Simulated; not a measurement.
# Cd4Au4S4, LDA: a self-consistent calculation at fixed positions

Program: an electronic-structure code (development build), plane waves with its own PAW datasets. The cell is a known structure type with other elements put in, at an estimated volume. It was generated, and needn't be a real material.

## Input

Lengths are in Å, energies in eV and positions fractional. Keys for the starting density, mixing and convergence are left out.

```yaml
crystal:
  lattice:
    - [-4.868776, 4.892451, 0.0]
    - [4.868776, 0.0, 6.113081]
    - [4.868776, 4.892451, 0.0]
  atoms:
    - { symbol: Cd, position: [0.478, 0.956, 0.772] }
    - { symbol: Cd, position: [0.772, 0.544, 0.478] }
    - { symbol: Cd, position: [0.522, 0.044, 0.228] }
    - { symbol: Cd, position: [0.228, 0.456, 0.522] }
    - { symbol: Au, position: [0.0, 0.0, 0.0] }
    - { symbol: Au, position: [0.0, 0.0, 0.5] }
    - { symbol: Au, position: [0.5, 0.5, 0.0] }
    - { symbol: Au, position: [0.0, 0.5, 0.0] }
    - { symbol: S, position: [0.4122, 0.25, 0.4122] }
    - { symbol: S, position: [0.8378, 0.25, 0.8378] }
    - { symbol: S, position: [0.5878, 0.75, 0.5878] }
    - { symbol: S, position: [0.1622, 0.75, 0.1622] }
kpoints:
  mp_grid: { grid: [3, 3, 3], shift: [0.0, 0.5, 0.0] }
magnetization:
  spin_polarized: false
scf:
  occupations: { method: fermi_dirac }
  lower_state_search: "off"
hamiltonian:
  pseudopotentials: { kind: paw }
  xc: lda
basis:
  ecutwfc: 420
```

## Result

- Free energy: -87407.0811 eV per cell, -7283.9234 eV per atom (its zero depends on the PAW datasets)
- Energy extrapolated to zero smearing: -87407.0049 eV per cell
- Valence electrons: 180
- k-points at the start of the run: 8
- Spin: not polarised

Electrons near each atom are the smooth valence density's integral over a sphere (radii in Å: Cd 1.40, Au 1.40, S 1.32). The spheres may overlap, only waves up to 11 Å⁻¹ are summed, and the values aren't ionic charges.

| Atom | Electrons |
|---|---|
| Cd 1 | 18.63 |
| Cd 2 | 18.63 |
| Cd 3 | 18.63 |
| Cd 4 | 18.63 |
| Au 5 | 17.70 |
| Au 6 | 17.70 |
| Au 7 | 17.70 |
| Au 8 | 17.70 |
| S 9 | 5.24 |
| S 10 | 5.24 |
| S 11 | 5.24 |
| S 12 | 5.24 |

Long-wave Fourier components of the smooth valence density, as its integral over the cell times exp(-iG·r), in electrons:

| h k l | d, Å | Re | Im |
|---|---|---|---|
| 0 0 1 | 6.011 | -0.13 | 0.00 |
| 0 1 1 | 6.011 | 0.13 | 0.00 |
| 1 0 0 | 6.011 | -0.13 | 0.00 |
| 1 -1 0 | 6.011 | -0.13 | 0.00 |
| 1 1 1 | 3.820 | 29.4 | 0.00 |
| 1 -1 1 | 3.820 | -29.4 | 0.00 |
| 1 0 -1 | 3.808 | -2.61 | 0.00 |
| 1 -2 -1 | 3.808 | 2.61 | 0.00 |
| 0 1 -1 | 3.509 | 10.3 | 0.00 |
| 0 2 1 | 3.509 | -10.3 | 0.00 |
| 1 1 0 | 3.509 | -10.3 | 0.00 |
| 1 -2 0 | 3.509 | -10.3 | 0.00 |
| 0 1 2 | 3.451 | -47.3 | 0.00 |
| 2 -1 0 | 3.451 | 47.3 | 0.00 |

This state isn't known to be the ground state.
